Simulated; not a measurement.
# F6PtMn, a composed functional: a self-consistent calculation at fixed positions

Program: an electronic-structure code (development build), plane waves with its own PAW datasets. The cell is strained, with displaced atoms. It was generated, and needn't be a real material.

## Input

Lengths are in Å, energies in eV and positions fractional. Keys for the starting density, mixing and convergence are left out.

```yaml
crystal:
  lattice:
    - [5.06791, 0.035603, 0.037809]
    - [-2.503122, 4.397548, -0.020742]
    - [0.014679, -2.94554, 4.701039]
  atoms:
    - { symbol: F, position: [0.239752, 0.891461, 0.761924] }
    - { symbol: F, position: [0.879676, 0.121252, 0.78496] }
    - { symbol: F, position: [0.627915, 0.483977, 0.769837] }
    - { symbol: F, position: [0.777414, 0.12297, 0.246422] }
    - { symbol: F, position: [0.116197, 0.883431, 0.267432] }
    - { symbol: F, position: [0.347866, 0.470052, 0.245209] }
    - { symbol: Pt, position: [0.992894, 0.014808, 0.981875] }
    - { symbol: Mn, position: [0.486685, 0.957167, 0.486192] }
kpoints:
  mp_grid: { grid: [4, 5, 4], shift: [0.5, 0.5, 0.5] }
magnetization:
  spin_polarized: false
scf:
  occupations: { method: methfessel_paxton, width: 0.0549 }
  lower_state_search: "off"
hamiltonian:
  pseudopotentials: { kind: paw }
  xc: { exchange: { slater: 0.16, rpw86: 0.84 }, correlation: lyp }
basis:
  ecutwfc: 420
```

## Result

- Free energy: -21282.2942 eV per cell, -2660.2868 eV per atom (its zero depends on the PAW datasets)
- Energy extrapolated to zero smearing: -21282.2924 eV per cell
- Valence electrons: 75
- k-points at the start of the run: 40
- Spin: not polarised

Electrons near each atom are the smooth valence density's integral over a sphere (radii in Å: F 0.96, Pt 1.40, Mn 1.40). The spheres may overlap, only waves up to 11 Å⁻¹ are summed, and the values aren't ionic charges.

| Atom | Electrons |
|---|---|
| F 1 | 6.77 |
| F 2 | 7.02 |
| F 3 | 6.67 |
| F 4 | 6.76 |
| F 5 | 6.66 |
| F 6 | 6.78 |
| Pt 7 | 18.46 |
| Mn 8 | 14.53 |

Long-wave Fourier components of the smooth valence density, as its integral over the cell times exp(-iG·r), in electrons:

| h k l | d, Å | Re | Im |
|---|---|---|---|
| 0 0 1 | 4.699 | 3.80 | 0.29 |
| 1 0 0 | 4.234 | 4.05 | -0.98 |
| 0 1 -1 | 4.215 | 1.65 | -6.19 |
| 1 -1 0 | 4.157 | 3.53 | 3.39 |
| 0 1 0 | 3.740 | 29.1 | -0.33 |
| 1 -1 1 | 3.736 | 30.4 | 2.16 |
| 1 0 -1 | 3.725 | 28.8 | 2.09 |
| 1 0 1 | 2.773 | 14.7 | 3.18 |
| 0 1 -2 | 2.756 | 14.1 | -2.37 |
| 1 -1 -1 | 2.725 | 13.3 | -0.46 |
| 1 1 -1 | 2.561 | 5.13 | -0.43 |
| 2 -1 0 | 2.534 | 4.76 | 1.01 |
| 1 -2 1 | 2.530 | 3.64 | 2.60 |
| 1 -1 2 | 2.384 | -1.70 | 4.06 |

This state isn't known to be the ground state.
